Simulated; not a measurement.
# Ir4Y2Si4, r2SCAN +U: a self-consistent calculation at fixed positions

Program: an electronic-structure code (development build), plane waves with its own PAW datasets. The cell is strained, with displaced atoms. It was generated, and needn't be a real material.

## Input

Lengths are in Å, energies in eV and positions fractional. Keys for the starting density, mixing and convergence are left out.

```yaml
crystal:
  lattice:
    - [4.157786, 0.004369, 0.007831]
    - [0.004369, 4.102449, -0.013452]
    - [0.018693, -0.032111, 9.847168]
  atoms:
    - { symbol: Ir, position: [0.740345, 0.267299, 0.001471] }
    - { symbol: Ir, position: [0.248395, 0.743009, 0.99776] }
    - { symbol: Ir, position: [0.254654, 0.23911, 0.641036] }
    - { symbol: Ir, position: [0.768987, 0.771829, 0.382267] }
    - { symbol: "Y", position: [0.21175, 0.24792, 0.257643] }
    - { symbol: "Y", position: [0.753785, 0.723788, 0.753457] }
    - { symbol: Si, position: [0.770824, 0.31683, 0.501649] }
    - { symbol: Si, position: [0.273542, 0.714367, 0.483613] }
    - { symbol: Si, position: [0.199246, 0.231557, 0.871412] }
    - { symbol: Si, position: [0.713829, 0.760533, 0.132052] }
kpoints:
  mp_grid: { grid: [4, 5, 2], shift: [0.5, 0.0, 0.5] }
magnetization:
  spin_polarized: false
scf:
  occupations: { method: fermi_dirac, width: 0.0914 }
  lower_state_search: "off"
hamiltonian:
  pseudopotentials: { kind: paw }
  xc: r2scan
  hubbard:
    projectors: all-electron-ortho-atomic
    sites: [{ species: "Y", l: d, u_eff: 7.36 }]
basis:
  ecutwfc: 500
```

## Result

- Free energy: -58070.1021 eV per cell, -5807.0102 eV per atom (its zero depends on the PAW datasets)
- Energy extrapolated to zero smearing: -58070.0452 eV per cell
- Valence electrons: 106
- k-points at the start of the run: 20
- Spin: not polarised

Electrons near each atom are the smooth valence density's integral over a sphere (radii in Å: Ir 1.40, Y 1.40, Si 1.40). The spheres may overlap, only waves up to 11 Å⁻¹ are summed, and the values aren't ionic charges.

| Atom | Electrons |
|---|---|
| Ir 1 | 16.33 |
| Ir 2 | 16.32 |
| Ir 3 | 16.40 |
| Ir 4 | 16.64 |
| Y 5 | 8.66 |
| Y 6 | 8.62 |
| Si 7 | 4.04 |
| Si 8 | 3.99 |
| Si 9 | 4.32 |
| Si 10 | 4.01 |

Eigenvalues of the Hubbard occupation matrices (for one spin):

- Y 5 4d: 0.09 0.11 0.16 0.17 0.27
- Y 6 4d: 0.09 0.12 0.15 0.18 0.21

Long-wave Fourier components of the smooth valence density, as its integral over the cell times exp(-iG·r), in electrons:

| h k l | d, Å | Re | Im |
|---|---|---|---|
| 0 0 1 | 9.847 | 7.62 | 1.33 |
| 0 0 2 | 4.923 | 15.2 | 1.95 |
| 1 0 0 | 4.158 | 2.53 | 0.13 |
| 0 1 0 | 4.102 | -1.29 | 0.00 |
| 1 0 1 | 3.836 | 6.19 | -2.73 |
| 1 0 -1 | 3.825 | -8.97 | 1.06 |
| 0 1 -1 | 3.796 | -9.59 | 0.69 |
| 0 1 1 | 3.778 | 5.08 | -2.39 |
| 0 0 3 | 3.282 | 33.6 | -3.86 |
| 1 0 2 | 3.183 | -19.2 | 5.31 |
| 1 0 -2 | 3.171 | 15.5 | 0.53 |
| 0 1 -2 | 3.162 | 17.1 | 2.48 |
| 0 1 2 | 3.142 | -20.2 | 3.91 |
| 1 1 0 | 2.923 | -9.43 | -0.96 |

This state isn't known to be the ground state.
